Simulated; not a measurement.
# Li3PO, a composed functional: a self-consistent calculation at fixed positions

Program: an electronic-structure code (development build), plane waves with its own PAW datasets. The cell is a known structure type with other elements put in, then strained and with its atoms displaced. It was generated, and needn't be a real material.

## Input

Lengths are in Å, energies in eV and positions fractional. Keys for the starting density, mixing and convergence are left out.

```yaml
crystal:
  lattice:
    - [3.675802, -0.004112, 0.013573]
    - [-0.004112, 3.707818, 0.030228]
    - [0.013573, 0.030228, 3.621078]
  atoms:
    - { symbol: Li, position: [0.495993, 0.002179, 0.006083] }
    - { symbol: Li, position: [0.981883, 0.47787, 0.988809] }
    - { symbol: Li, position: [0.981022, 0.979329, 0.48891] }
    - { symbol: P, position: [0.502711, 0.502163, 0.487274] }
    - { symbol: O, position: [0.995288, 0.008157, 0.017539] }
kpoints:
  mp_grid: { grid: [3, 3, 3], shift: [0, 0, 0] }
magnetization:
  spin_polarized: false
scf:
  occupations: { method: fermi_dirac }
hamiltonian:
  pseudopotentials: { kind: paw }
  xc: { exchange: pbe, correlation: pbe, exx: { coeff: 0.228 } }
basis:
  ecutwfc: 420
```

## Result

The hybrid ran on the mesh above. Its free energy and density were then corrected to a 5×5×5 mesh, by adding the change that a PBE run showed between the two meshes.

- Free energy: -1939.3516 eV per cell, -387.8703 eV per atom (its zero depends on the PAW datasets)
- Valence electrons: 20
- k-points at the start of the run: 14
- Spin: not polarised

Electrons near each atom are the smooth valence density's integral over a sphere (radii in Å: Li 1.40, P 1.39, O 0.95). The spheres may overlap, only waves up to 11 Å⁻¹ are summed, and the values aren't ionic charges.

| Atom | Electrons |
|---|---|
| Li 1 | 4.02 |
| Li 2 | 4.05 |
| Li 3 | 4.24 |
| P 4 | 4.20 |
| O 5 | 5.78 |

Long-wave Fourier components of the smooth valence density, as its integral over the cell times exp(-iG·r), in electrons:

| h k l | d, Å | Re | Im |
|---|---|---|---|
| 0 1 0 | 3.707 | 4.77 | -0.28 |
| 1 0 0 | 3.676 | 4.75 | 0.64 |
| 0 0 1 | 3.621 | 4.76 | -0.84 |
| 1 -1 0 | 2.613 | 3.57 | 0.29 |
| 0 1 1 | 2.612 | 3.58 | -1.41 |
| 1 1 0 | 2.607 | 3.57 | -0.17 |
| 1 0 1 | 2.589 | 3.49 | -0.26 |
| 1 0 -1 | 2.570 | 3.42 | 0.34 |
| 0 1 -1 | 2.569 | 3.46 | -0.05 |
| 1 1 1 | 2.133 | -1.65 | -1.41 |
| 1 -1 -1 | 2.125 | -1.83 | 0.83 |
| 1 -1 1 | 2.113 | -1.79 | -0.29 |
| 1 1 -1 | 2.099 | -1.75 | -0.29 |
| 0 2 0 | 1.854 | 7.06 | 0.42 |

This state isn't known to be the ground state.
